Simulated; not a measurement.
# TiS2Li, PBEsol: a self-consistent calculation at fixed positions

Program: an electronic-structure code (development build), plane waves with its own PAW datasets. The cell matches entry 1508368 of the Crystallography Open Database, at 1.010 times its volume per atom.

## Input

Lengths are in Å, energies in eV and positions fractional. Keys for the starting density, mixing and convergence are left out.

```yaml
crystal:
  lattice:
    - [3.41863143, 0.0, 0.0]
    - [-1.70931572, 2.9606237, 0.0]
    - [0.0, 0.0, 5.71684576]
  atoms:
    - { symbol: Ti, position: [0.0, 0.0, 0.0] }
    - { symbol: S, position: [0.3333, 0.6667, 0.25] }
    - { symbol: S, position: [0.6667, 0.3333, 0.75] }
    - { symbol: Li, position: [0.0, 0.0, 0.5] }
kpoints:
  mp_grid: { grid: [6, 6, 3], shift: [0.0, 0.0, 0.0] }
magnetization:
  spin_polarized: false
scf:
  occupations: { method: cold, width: 0.0309 }
  lower_state_search: "off"
hamiltonian:
  pseudopotentials: { kind: paw }
  xc: pbesol
basis:
  ecutwfc: 420
```

## Result

- Free energy: -4452.6102 eV per cell, -1113.1526 eV per atom (its zero depends on the PAW datasets)
- Energy extrapolated to zero smearing: -4452.6102 eV per cell
- Valence electrons: 27
- k-points at the start of the run: 34
- Spin: not polarised

Electrons near each atom are the smooth valence density's integral over a sphere (radii in Å: Ti 1.40, S 1.32, Li 1.40). The spheres may overlap, only waves up to 11 Å⁻¹ are summed, and the values aren't ionic charges.

| Atom | Electrons |
|---|---|
| Ti 1 | 11.17 |
| S 2 | 5.50 |
| S 3 | 5.50 |
| Li 4 | 3.22 |

Long-wave Fourier components of the smooth valence density, as its integral over the cell times exp(-iG·r), in electrons:

| h k l | d, Å | Re | Im |
|---|---|---|---|
| 0 0 1 | 5.717 | 7.65 | 0.00 |
| 0 1 0 | 2.961 | 6.49 | 0.00 |
| 1 0 0 | 2.961 | 6.49 | 0.00 |
| 1 -1 0 | 2.961 | 6.48 | 0.00 |
| 0 0 2 | 2.858 | 3.88 | 0.00 |
| 1 0 1 | 2.629 | 1.23 | 0.00 |
| 1 0 -1 | 2.629 | 8.25 | 0.00 |
| 0 1 1 | 2.629 | 8.25 | 0.00 |
| 0 1 -1 | 2.629 | 1.23 | 0.00 |
| 1 -1 1 | 2.629 | 8.25 | 0.00 |
| 1 -1 -1 | 2.629 | 1.23 | 0.00 |
| 0 1 2 | 2.056 | 7.40 | 0.00 |
| 0 1 -2 | 2.056 | 7.32 | 0.00 |
| 1 0 2 | 2.056 | 7.32 | 0.00 |

This state isn't known to be the ground state.
